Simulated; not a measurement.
# Rh4Pr2, a composed functional: a self-consistent calculation at fixed positions

Program: an electronic-structure code (development build), plane waves with its own PAW datasets. The cell is a known structure type with other elements put in, at an estimated volume. It was generated, and needn't be a real material.

## Input

Lengths are in Å, energies in eV and positions fractional. Keys for the starting density, mixing and convergence are left out.

```yaml
crystal:
  lattice:
    - [0.0, 3.76538761, 3.76538761]
    - [3.76538761, 0.0, 3.76538761]
    - [3.76538761, 3.76538761, 0.0]
  atoms:
    - { symbol: Rh, position: [0.625, 0.625, 0.625] }
    - { symbol: Rh, position: [0.125, 0.625, 0.625] }
    - { symbol: Rh, position: [0.625, 0.625, 0.125] }
    - { symbol: Rh, position: [0.625, 0.125, 0.625] }
    - { symbol: Pr, position: [0.0, 0.0, 0.0] }
    - { symbol: Pr, position: [0.25, 0.25, 0.25] }
kpoints:
  mp_grid: { grid: [4, 4, 4], shift: [0.0, 0.0, 0.0] }
magnetization:
  spin_polarized: false
scf:
  occupations: { method: fermi_dirac }
  lower_state_search: "off"
hamiltonian:
  pseudopotentials: { kind: paw }
  xc:
    exchange: { pbe: { weight: 1.0, kappa: 0.773, mu: 0.2417 } }
    correlation: pbesol
basis:
  ecutwfc: 420
```

## Result

- Free energy: -39646.3532 eV per cell, -6607.7255 eV per atom (its zero depends on the PAW datasets)
- Energy extrapolated to zero smearing: -39646.0168 eV per cell
- Valence electrons: 94
- k-points at the start of the run: 8
- Spin: not polarised

Electrons near each atom are the smooth valence density's integral over a sphere (radii in Å: Rh 1.40, Pr 1.40). The spheres may overlap, only waves up to 11 Å⁻¹ are summed, and the values aren't ionic charges.

| Atom | Electrons |
|---|---|
| Rh 1 | 16.43 |
| Rh 2 | 16.43 |
| Rh 3 | 16.43 |
| Rh 4 | 16.43 |
| Pr 5 | 10.60 |
| Pr 6 | 10.60 |

Long-wave Fourier components of the smooth valence density, as its integral over the cell times exp(-iG·r), in electrons:

| h k l | d, Å | Re | Im |
|---|---|---|---|
| 0 0 1 | 4.348 | -10.7 | 10.7 |
| 0 1 0 | 4.348 | -10.7 | 10.7 |
| 1 0 0 | 4.348 | -10.7 | 10.7 |
| 1 1 1 | 4.348 | -10.7 | -10.7 |
| 1 2 1 | 2.663 | 9.13 | 0.00 |
| 2 1 1 | 2.663 | 9.13 | 0.00 |
| 0 1 -1 | 2.663 | 9.13 | 0.00 |
| 1 0 -1 | 2.663 | 9.13 | 0.00 |
| 1 1 2 | 2.663 | 9.13 | 0.00 |
| 1 -1 0 | 2.663 | 9.13 | 0.00 |
| 0 1 2 | 2.271 | 14.7 | 14.7 |
| 0 2 1 | 2.271 | 14.7 | 14.7 |
| 1 0 2 | 2.271 | 14.7 | 14.7 |
| 1 1 -1 | 2.271 | 14.7 | -14.7 |

This state isn't known to be the ground state.
